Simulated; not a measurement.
# Cr2Ce2S4O2, PBE: a self-consistent calculation at fixed positions

Program: an electronic-structure code (development build), plane waves with its own PAW datasets. The cell is a slab in vacuum. It was generated, and needn't be a real material.

## Input

Lengths are in Å, energies in eV and positions fractional. Keys for the starting density, mixing and convergence are left out.

```yaml
crystal:
  lattice:
    - [8.005748, 0.0, 0.0]
    - [-0.095529, 6.00365, 0.0]
    - [0.0, 0.0, 10.872847]
  atoms:
    - { symbol: Cr, position: [0.501566, 0.02194, 0.046651], spin: 3.0 }
    - { symbol: Cr, position: [0.004061, 0.110265, 0.209597], spin: 3.0 }
    - { symbol: Ce, position: [0.793879, 0.619032, 0.295815], spin: 1.0 }
    - { symbol: Ce, position: [0.212388, 0.590571, 0.123631], spin: 1.0 }
    - { symbol: S, position: [0.80523, 0.941635, 0.061805] }
    - { symbol: S, position: [0.203614, 0.107172, 0.033626] }
    - { symbol: O, position: [0.944384, 0.409603, 0.157368] }
    - { symbol: O, position: [0.063751, 0.798009, 0.268474] }
    - { symbol: S, position: [0.534911, 0.352134, 0.165501] }
    - { symbol: S, position: [0.473943, 0.850884, 0.254365] }
kpoints:
  mp_grid: { grid: [3, 3, 1], shift: [0.5, 0.5, 0.0] }
magnetization:
  spin_polarized: true
scf:
  occupations: { method: fermi_dirac, width: 0.1327 }
hamiltonian:
  pseudopotentials: { kind: paw }
  xc: pbe
basis:
  ecutwfc: 420
```

## Result

- Free energy: -24655.9903 eV per cell, -2465.5990 eV per atom (its zero depends on the PAW datasets)
- Energy extrapolated to zero smearing: -24655.6501 eV per cell
- Valence electrons: 88
- k-points at the start of the run: 5
- Spin: collinear
- Total spin moment of the cell: about 8.0 μB

Electrons near each atom are the smooth valence density's integral over a sphere (radii in Å: Cr 1.40, Ce 1.40, S 1.32, O 0.95). The spheres may overlap, only waves up to 11 Å⁻¹ are summed, and the values aren't ionic charges. The spin moments are the program's own, from other spheres that don't overlap.

| Atom | Electrons | Spin moment, μB |
|---|---|---|
| Cr 1 | 13.04 | 2.92 |
| Cr 2 | 13.28 | 2.62 |
| Ce 3 | 9.28 | 0.80 |
| Ce 4 | 9.23 | 0.72 |
| S 5 | 5.18 | -0.20 |
| S 6 | 5.27 | -0.08 |
| O 7 | 5.62 | -0.04 |
| O 8 | 5.60 | -0.05 |
| S 9 | 5.22 | -0.16 |
| S 10 | 5.19 | -0.19 |

Long-wave Fourier components of the smooth valence density, as its integral over the cell times exp(-iG·r), in electrons:

| h k l | d, Å | Re | Im |
|---|---|---|---|
| 0 0 1 | 10.873 | 37.3 | -59.9 |
| 1 0 0 | 8.005 | 8.70 | -0.46 |
| 1 0 1 | 6.446 | -2.54 | -20.6 |
| 1 0 -1 | 6.446 | -7.09 | 6.62 |
| 0 1 0 | 6.004 | 13.2 | 2.41 |
| 0 0 2 | 5.436 | -14.8 | -29.7 |
| 0 1 1 | 5.256 | 17.8 | -9.65 |
| 0 1 -1 | 5.256 | 9.32 | -5.55 |
| 1 -1 0 | 4.840 | -5.03 | -0.45 |
| 1 1 0 | 4.767 | -6.89 | -3.57 |
| 1 0 2 | 4.497 | -26.4 | -6.59 |
| 1 0 -2 | 4.497 | -12.5 | -3.83 |
| 1 -1 1 | 4.422 | -9.30 | 5.51 |
| 1 -1 -1 | 4.422 | -8.37 | 5.55 |

This state isn't known to be the ground state. An open f shell has many self-consistent states, and a run often ends in a higher one.
